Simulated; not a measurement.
# Y4Na4O8, r2SCAN: a self-consistent calculation at fixed positions

Program: an electronic-structure code (development build), plane waves with its own PAW datasets. The cell matches entry 2106965 of the Crystallography Open Database, at 0.974 times its volume per atom.

## Input

Lengths are in Å, energies in eV and positions fractional. Keys for the starting density, mixing and convergence are left out.

```yaml
crystal:
  lattice:
    - [4.95101727, 6.53197274, 0.0]
    - [4.95101727, -6.53197274, 0.0]
    - [5.02014319, 0.0, -3.28008116]
  atoms:
    - { symbol: "Y", position: [0.312, 0.688, 0.75] }
    - { symbol: "Y", position: [0.688, 0.312, 0.25] }
    - { symbol: Na, position: [0.562, 0.438, 0.75] }
    - { symbol: Na, position: [0.438, 0.562, 0.25] }
    - { symbol: "Y", position: [0.046, 0.954, 0.75] }
    - { symbol: "Y", position: [0.954, 0.046, 0.25] }
    - { symbol: O, position: [0.562, 0.938, 0.71] }
    - { symbol: O, position: [0.062, 0.438, 0.79] }
    - { symbol: O, position: [0.438, 0.062, 0.29] }
    - { symbol: O, position: [0.938, 0.562, 0.21] }
    - { symbol: Na, position: [0.812, 0.188, 0.75] }
    - { symbol: Na, position: [0.188, 0.812, 0.25] }
    - { symbol: O, position: [0.2935, 0.1685, 0.75] }
    - { symbol: O, position: [0.8315, 0.7065, 0.75] }
    - { symbol: O, position: [0.7065, 0.8315, 0.25] }
    - { symbol: O, position: [0.1685, 0.2935, 0.25] }
kpoints:
  mp_grid: { grid: [4, 4, 6], shift: [0.5, 0.5, 0.0] }
magnetization:
  spin_polarized: false
scf:
  occupations: { method: fermi_dirac, width: 0.0413 }
  lower_state_search: "off"
hamiltonian:
  pseudopotentials: { kind: paw }
  xc: r2scan
basis:
  ecutwfc: 500
```

## Result

- Free energy: -25969.6271 eV per cell, -1623.1017 eV per atom (its zero depends on the PAW datasets)
- Energy extrapolated to zero smearing: -25969.6271 eV per cell
- Valence electrons: 128
- k-points at the start of the run: 32
- Spin: not polarised

Electrons near each atom are the smooth valence density's integral over a sphere (radii in Å: Y 1.40, Na 1.40, O 0.95). The spheres may overlap, only waves up to 11 Å⁻¹ are summed, and the values aren't ionic charges.

| Atom | Electrons |
|---|---|
| Y 1 | 9.11 |
| Y 2 | 9.11 |
| Na 3 | 8.48 |
| Na 4 | 8.48 |
| Y 5 | 9.13 |
| Y 6 | 9.13 |
| O 7 | 5.73 |
| O 8 | 5.73 |
| O 9 | 5.73 |
| O 10 | 5.73 |
| Na 11 | 8.47 |
| Na 12 | 8.47 |
| O 13 | 5.76 |
| O 14 | 5.76 |
| O 15 | 5.76 |
| O 16 | 5.76 |

Long-wave Fourier components of the smooth valence density, as its integral over the cell times exp(-iG·r), in electrons:

| h k l | d, Å | Re | Im |
|---|---|---|---|
| 1 -1 0 | 6.532 | 2.06 | 0.00 |
| 0 1 1 | 5.087 | -5.21 | 0.00 |
| 1 0 1 | 5.087 | 5.21 | 0.00 |
| 0 1 0 | 5.003 | 3.17 | 0.00 |
| 1 0 0 | 5.003 | 3.17 | 0.00 |
| 0 2 1 | 3.945 | 2.19 | 0.00 |
| 2 0 1 | 3.945 | -2.19 | 0.00 |
| 1 -2 -1 | 3.419 | 2.71 | 0.00 |
| 2 -1 1 | 3.419 | -2.71 | 0.00 |
| 1 -2 0 | 3.394 | 1.29 | 0.00 |
| 2 -1 0 | 3.394 | 1.29 | 0.00 |
| 2 -2 0 | 3.266 | 5.42 | 0.00 |
| 1 -1 1 | 2.931 | -1.13 | 0.00 |
| 1 -1 -1 | 2.931 | 1.13 | 0.00 |

This state isn't known to be the ground state.
